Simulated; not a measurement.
# IrCu3N, HSE06: a self-consistent calculation at fixed positions

Program: an electronic-structure code (development build), plane waves with its own PAW datasets. The cell is a known structure type with other elements put in, at an estimated volume. It was generated, and needn't be a real material.

## Input

Lengths are in Å, energies in eV and positions fractional. Keys for the starting density, mixing and convergence are left out.

```yaml
crystal:
  lattice:
    - [3.864714, 0.0, 0.0]
    - [0.0, 3.864714, 0.0]
    - [0.0, 0.0, 3.864714]
  atoms:
    - { symbol: Ir, position: [0.0, 0.0, 0.0], spin: 1.0 }
    - { symbol: Cu, position: [0.0, 0.5, 0.5], spin: 1.0 }
    - { symbol: Cu, position: [0.5, 0.0, 0.5], spin: 1.0 }
    - { symbol: Cu, position: [0.5, 0.5, 0.0], spin: 1.0 }
    - { symbol: "N", position: [0.5, 0.5, 0.5] }
kpoints:
  mp_grid: { grid: [3, 3, 3], shift: [0, 0, 0] }
magnetization:
  spin_polarized: true
scf:
  occupations: { method: fermi_dirac, width: 0.077 }
hamiltonian:
  pseudopotentials: { kind: paw }
  xc: hse06
basis:
  ecutwfc: 420
```

## Result

The hybrid ran on the mesh above. Its free energy and density were then corrected to a 5×5×5 mesh, by adding the change that a PBE run showed between the two meshes.

- Free energy: -32190.4163 eV per cell, -6438.0833 eV per atom (its zero depends on the PAW datasets)
- Valence electrons: 79
- k-points at the start of the run: 4
- Spin: collinear, with every site's spin moment under 0.01 μB

Electrons near each atom are the smooth valence density's integral over a sphere (radii in Å: Ir 1.40, Cu 1.40, N 1.02). The spheres may overlap, only waves up to 11 Å⁻¹ are summed, and the values aren't ionic charges.

| Atom | Electrons |
|---|---|
| Ir 1 | 15.94 |
| Cu 2 | 19.17 |
| Cu 3 | 19.17 |
| Cu 4 | 19.17 |
| N 5 | 4.97 |

Long-wave Fourier components of the smooth valence density, as its integral over the cell times exp(-iG·r), in electrons:

| h k l | d, Å | Re | Im |
|---|---|---|---|
| 0 0 1 | 3.865 | -7.63 | 0.00 |
| 0 1 0 | 3.865 | -7.63 | 0.00 |
| 1 0 0 | 3.865 | -7.63 | 0.00 |
| 0 1 1 | 2.733 | -1.82 | 0.00 |
| 0 1 -1 | 2.733 | -1.82 | 0.00 |
| 1 0 1 | 2.733 | -1.82 | 0.00 |
| 1 0 -1 | 2.733 | -1.82 | 0.00 |
| 1 1 0 | 2.733 | -1.82 | 0.00 |
| 1 -1 0 | 2.733 | -1.82 | 0.00 |
| 1 1 1 | 2.231 | 41.5 | 0.00 |
| 1 1 -1 | 2.231 | 41.5 | 0.00 |
| 1 -1 1 | 2.231 | 41.5 | 0.00 |
| 1 -1 -1 | 2.231 | 41.5 | 0.00 |
| 0 0 2 | 1.932 | 40.6 | 0.00 |

This state isn't known to be the ground state.
